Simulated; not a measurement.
# TiPt, a composed functional: a self-consistent calculation at fixed positions

Program: an electronic-structure code (development build), plane waves with its own PAW datasets. The cell is a crystal's, with a point defect. It was generated, and needn't be a real material.

## Input

Lengths are in Å, energies in eV and positions fractional. Keys for the starting density, mixing and convergence are left out.

```yaml
crystal:
  lattice:
    - [-0.065255, 3.155092, 3.020991]
    - [3.300675, -0.12973, 3.085466]
    - [3.198947, 3.117839, -0.028002]
  atoms:
    - { symbol: Ti, position: [0.017131, 0.001477, 0.975608], spin: 1.0 }
    - { symbol: Pt, position: [0.274231, 0.252197, 0.231759] }
kpoints:
  mp_grid: { grid: [5, 5, 5], shift: [0, 0, 0] }
magnetization:
  spin_polarized: true
scf:
  occupations: { method: fermi_dirac, width: 0.0504 }
hamiltonian:
  pseudopotentials: { kind: paw }
  xc: { exchange: pbesol, correlation: pbesol, exx: { coeff: 0.179 } }
basis:
  ecutwfc: 420
```

## Result

- Free energy: -14888.1076 eV per cell, -7444.0538 eV per atom (its zero depends on the PAW datasets)
- Energy extrapolated to zero smearing: -14888.1069 eV per cell
- Valence electrons: 30
- k-points at the start of the run: 63
- Spin: collinear
- Total spin moment of the cell: about 1.7 μB

Electrons near each atom are the smooth valence density's integral over a sphere (radii in Å: Ti 1.40, Pt 1.40). The spheres may overlap, only waves up to 11 Å⁻¹ are summed, and the values aren't ionic charges. The spin moments are the program's own, from other spheres that don't overlap.

| Atom | Electrons | Spin moment, μB |
|---|---|---|
| Ti 1 | 10.46 | 1.25 |
| Pt 2 | 16.87 | -0.17 |

Long-wave Fourier components of the smooth valence density, as its integral over the cell times exp(-iG·r), in electrons:

| h k l | d, Å | Re | Im |
|---|---|---|---|
| 0 1 0 | 3.783 | 8.17 | -13.1 |
| 1 0 0 | 3.680 | 6.22 | -13.5 |
| 0 0 1 | 3.633 | 9.48 | -11.4 |
| 1 1 1 | 3.587 | 8.70 | 12.8 |
| 0 1 1 | 3.279 | -4.08 | -0.10 |
| 1 0 1 | 3.197 | -4.00 | 0.81 |
| 1 1 0 | 3.066 | -3.65 | 0.93 |
| 1 -1 0 | 2.350 | 13.9 | -1.72 |
| 1 2 1 | 2.251 | 13.3 | -0.34 |
| 0 1 -1 | 2.246 | 13.1 | -1.86 |
| 1 1 2 | 2.233 | 13.0 | 1.51 |
| 1 0 -1 | 2.228 | 12.8 | -3.46 |
| 2 1 1 | 2.182 | 12.6 | -1.88 |
| 0 2 1 | 2.000 | 4.22 | 6.96 |

This state isn't known to be the ground state.
